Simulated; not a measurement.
# Nb5Ni4Sb4, PBE: a self-consistent calculation at fixed positions

Program: an electronic-structure code (development build), plane waves with its own PAW datasets. The cell is a known structure type with other elements put in, then strained and with its atoms displaced. It was generated, and needn't be a real material.

## Input

Lengths are in Å, energies in eV and positions fractional. Keys for the starting density, mixing and convergence are left out.

```yaml
crystal:
  lattice:
    - [0.003915, 0.02772, 3.751107]
    - [5.281882, -5.516298, 1.842016]
    - [5.143929, 5.38226, -1.830985]
  atoms:
    - { symbol: Nb, position: [0.49284, 0.01274, 0.012425] }
    - { symbol: Nb, position: [0.136468, 0.061832, 0.332802] }
    - { symbol: Nb, position: [0.180935, 0.683096, 0.056409] }
    - { symbol: Nb, position: [0.873568, 0.940803, 0.66913] }
    - { symbol: Nb, position: [0.797119, 0.327574, 0.935329] }
    - { symbol: Ni, position: [0.384117, 0.689507, 0.469657] }
    - { symbol: Ni, position: [0.067703, 0.519346, 0.692227] }
    - { symbol: Ni, position: [0.62371, 0.303631, 0.527355] }
    - { symbol: Ni, position: [0.900573, 0.481381, 0.304666] }
    - { symbol: Sb, position: [0.242512, 0.20686, 0.672103] }
    - { symbol: Sb, position: [0.42859, 0.332715, 0.200502] }
    - { symbol: Sb, position: [0.759952, 0.797089, 0.319538] }
    - { symbol: Sb, position: [0.563781, 0.685689, 0.791143] }
kpoints:
  mp_grid: { grid: [5, 3, 3], shift: [0.0, 0.0, 0.5] }
magnetization:
  spin_polarized: false
scf:
  occupations: { method: fermi_dirac }
  lower_state_search: "off"
hamiltonian:
  pseudopotentials: { kind: paw }
  xc: pbe
basis:
  ecutwfc: 420
```

## Result

- Free energy: -72058.9530 eV per cell, -5542.9964 eV per atom (its zero depends on the PAW datasets)
- Energy extrapolated to zero smearing: -72058.8390 eV per cell
- Valence electrons: 197
- k-points at the start of the run: 23
- Spin: not polarised

Electrons near each atom are the smooth valence density's integral over a sphere (radii in Å: Nb 1.40, Ni 1.38, Sb 1.40). The spheres may overlap, only waves up to 11 Å⁻¹ are summed, and the values aren't ionic charges.

| Atom | Electrons |
|---|---|
| Nb 1 | 11.28 |
| Nb 2 | 11.36 |
| Nb 3 | 11.36 |
| Nb 4 | 11.34 |
| Nb 5 | 11.35 |
| Ni 6 | 18.05 |
| Ni 7 | 18.05 |
| Ni 8 | 18.12 |
| Ni 9 | 18.11 |
| Sb 10 | 13.76 |
| Sb 11 | 13.71 |
| Sb 12 | 13.72 |
| Sb 13 | 13.68 |

Long-wave Fourier components of the smooth valence density, as its integral over the cell times exp(-iG·r), in electrons:

| h k l | d, Å | Re | Im |
|---|---|---|---|
| 0 1 0 | 7.637 | -27.6 | -0.34 |
| 0 0 1 | 7.448 | -28.4 | -0.83 |
| 0 1 -1 | 5.461 | 6.68 | 0.21 |
| 0 1 1 | 5.212 | 10.8 | 0.20 |
| 0 2 0 | 3.819 | -13.5 | -0.07 |
| 0 0 2 | 3.724 | -12.9 | -2.08 |
| 1 0 0 | 3.563 | -4.77 | 2.31 |
| 1 1 0 | 3.532 | -6.59 | -1.57 |
| 1 1 -1 | 3.532 | -7.42 | 2.85 |
| 1 0 -1 | 3.527 | -5.59 | -2.89 |
| 0 2 -1 | 3.465 | -4.36 | 3.54 |
| 0 1 -2 | 3.411 | 29.2 | -1.26 |
| 0 2 1 | 3.335 | 22.5 | -1.04 |
| 0 1 2 | 3.287 | -5.61 | -2.68 |

This state isn't known to be the ground state.
